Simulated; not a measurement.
# HgLa, r2SCAN: a self-consistent calculation at fixed positions

Program: an electronic-structure code (development build), plane waves with its own PAW datasets. The cell is strained, with displaced atoms. It was generated, and needn't be a real material.

## Input

Lengths are in Å, energies in eV and positions fractional. Keys for the starting density, mixing and convergence are left out.

```yaml
crystal:
  lattice:
    - [3.968685, -0.04484, 0.040072]
    - [-0.04484, 3.893657, -0.001731]
    - [0.040072, -0.001731, 3.854031]
  atoms:
    - { symbol: Hg, position: [0.00105, 0.976966, 0.971653] }
    - { symbol: La, position: [0.424502, 0.492366, 0.538984] }
kpoints:
  mp_grid: { grid: [5, 5, 5], shift: [0.5, 0.5, 0.0] }
magnetization:
  spin_polarized: false
scf:
  occupations: { method: gaussian, width: 0.0163 }
  lower_state_search: "off"
hamiltonian:
  pseudopotentials: { kind: paw }
  xc: r2scan
basis:
  ecutwfc: 500
```

## Result

- Free energy: -20093.4734 eV per cell, -10046.7367 eV per atom (its zero depends on the PAW datasets)
- Energy extrapolated to zero smearing: -20093.4730 eV per cell
- Valence electrons: 31
- k-points at the start of the run: 63
- Spin: not polarised

Electrons near each atom are the smooth valence density's integral over a sphere (radii in Å: Hg 1.40, La 1.40). The spheres may overlap, only waves up to 11 Å⁻¹ are summed, and the values aren't ionic charges.

| Atom | Electrons |
|---|---|
| Hg 1 | 18.70 |
| La 2 | 8.18 |

Long-wave Fourier components of the smooth valence density, as its integral over the cell times exp(-iG·r), in electrons:

| h k l | d, Å | Re | Im |
|---|---|---|---|
| 1 0 0 | 3.967 | 9.99 | -2.80 |
| 0 1 0 | 3.893 | 9.15 | 1.90 |
| 0 0 1 | 3.853 | 9.23 | 4.04 |
| 1 -1 0 | 2.811 | 14.8 | -0.34 |
| 1 0 1 | 2.793 | 14.9 | 2.77 |
| 1 1 0 | 2.748 | 14.3 | 3.24 |
| 0 1 -1 | 2.739 | 14.7 | 0.57 |
| 0 1 1 | 2.738 | 14.2 | 3.00 |
| 1 0 -1 | 2.736 | 13.8 | 0.04 |
| 1 -1 1 | 2.287 | 7.06 | -0.16 |
| 1 -1 -1 | 2.255 | 6.90 | -4.34 |
| 1 1 1 | 2.252 | 6.56 | 2.24 |
| 1 1 -1 | 2.223 | 7.43 | -1.84 |
| 2 0 0 | 1.984 | 8.41 | 1.00 |

This state isn't known to be the ground state.
